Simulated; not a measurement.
# Pb2Bi2Cl2O4, r2SCAN: a self-consistent calculation at fixed positions

Program: an electronic-structure code (development build), plane waves with its own PAW datasets. The cell is strained, with displaced atoms. It was generated, and needn't be a real material.

## Input

Lengths are in Å, energies in eV and positions fractional. Keys for the starting density, mixing and convergence are left out.

```yaml
crystal:
  lattice:
    - [-5.592384, 0.025762, -0.100303]
    - [0.025524, -5.503226, 0.085822]
    - [2.906932, -0.108517, 6.272793]
  atoms:
    - { symbol: Pb, position: [0.370057, 0.748139, 0.777185] }
    - { symbol: Pb, position: [0.618436, 0.248527, 0.239325] }
    - { symbol: Bi, position: [0.077931, 0.750475, 0.177587] }
    - { symbol: Bi, position: [0.911325, 0.246535, 0.819083] }
    - { symbol: Cl, position: [0.752429, 0.739851, 0.504599] }
    - { symbol: Cl, position: [0.24296, 0.247973, 0.492473] }
    - { symbol: O, position: [0.765202, 0.997226, 0.008364] }
    - { symbol: O, position: [0.25066, 0.504421, 0.004306] }
    - { symbol: O, position: [0.26303, 0.998019, 0.005435] }
    - { symbol: O, position: [0.740174, 0.492128, 0.001719] }
kpoints:
  mp_grid: { grid: [4, 3, 3], shift: [0.0, 0.5, 0.5] }
magnetization:
  spin_polarized: false
scf:
  occupations: { method: fermi_dirac, width: 0.0148 }
  lower_state_search: "off"
hamiltonian:
  pseudopotentials: { kind: paw }
  xc: r2scan
basis:
  ecutwfc: 500
```

## Result

- Free energy: -53108.6561 eV per cell, -5310.8656 eV per atom (its zero depends on the PAW datasets)
- Energy extrapolated to zero smearing: -53108.6561 eV per cell
- Valence electrons: 96
- k-points at the start of the run: 19
- Spin: not polarised

Electrons near each atom are the smooth valence density's integral over a sphere (radii in Å: Pb 1.40, Bi 1.40, Cl 1.28, O 0.95). The spheres may overlap, only waves up to 11 Å⁻¹ are summed, and the values aren't ionic charges.

| Atom | Electrons |
|---|---|
| Pb 1 | 11.87 |
| Pb 2 | 11.85 |
| Bi 3 | 12.74 |
| Bi 4 | 12.64 |
| Cl 5 | 6.22 |
| Cl 6 | 6.21 |
| O 7 | 5.70 |
| O 8 | 5.67 |
| O 9 | 5.67 |
| O 10 | 5.66 |

Long-wave Fourier components of the smooth valence density, as its integral over the cell times exp(-iG·r), in electrons:

| h k l | d, Å | Re | Im |
|---|---|---|---|
| 0 0 1 | 6.217 | 24.0 | -0.86 |
| 0 1 0 | 5.501 | -0.03 | 0.06 |
| 1 0 -1 | 5.167 | 1.81 | -1.02 |
| 1 0 0 | 5.032 | 4.45 | 0.07 |
| 0 1 1 | 4.184 | -0.79 | 0.94 |
| 0 1 -1 | 4.059 | 1.45 | 1.49 |
| 1 -1 -1 | 3.805 | 13.1 | 1.30 |
| 1 1 -1 | 3.728 | -12.1 | -1.00 |
| 1 1 0 | 3.722 | 14.1 | 0.54 |
| 1 -1 0 | 3.704 | -12.9 | -0.77 |
| 1 0 -2 | 3.388 | 5.27 | 1.21 |
| 1 0 1 | 3.274 | 7.80 | -0.29 |
| 0 0 2 | 3.109 | 0.65 | 0.32 |
| 1 -1 -2 | 2.924 | 33.8 | 1.33 |

This state isn't known to be the ground state.
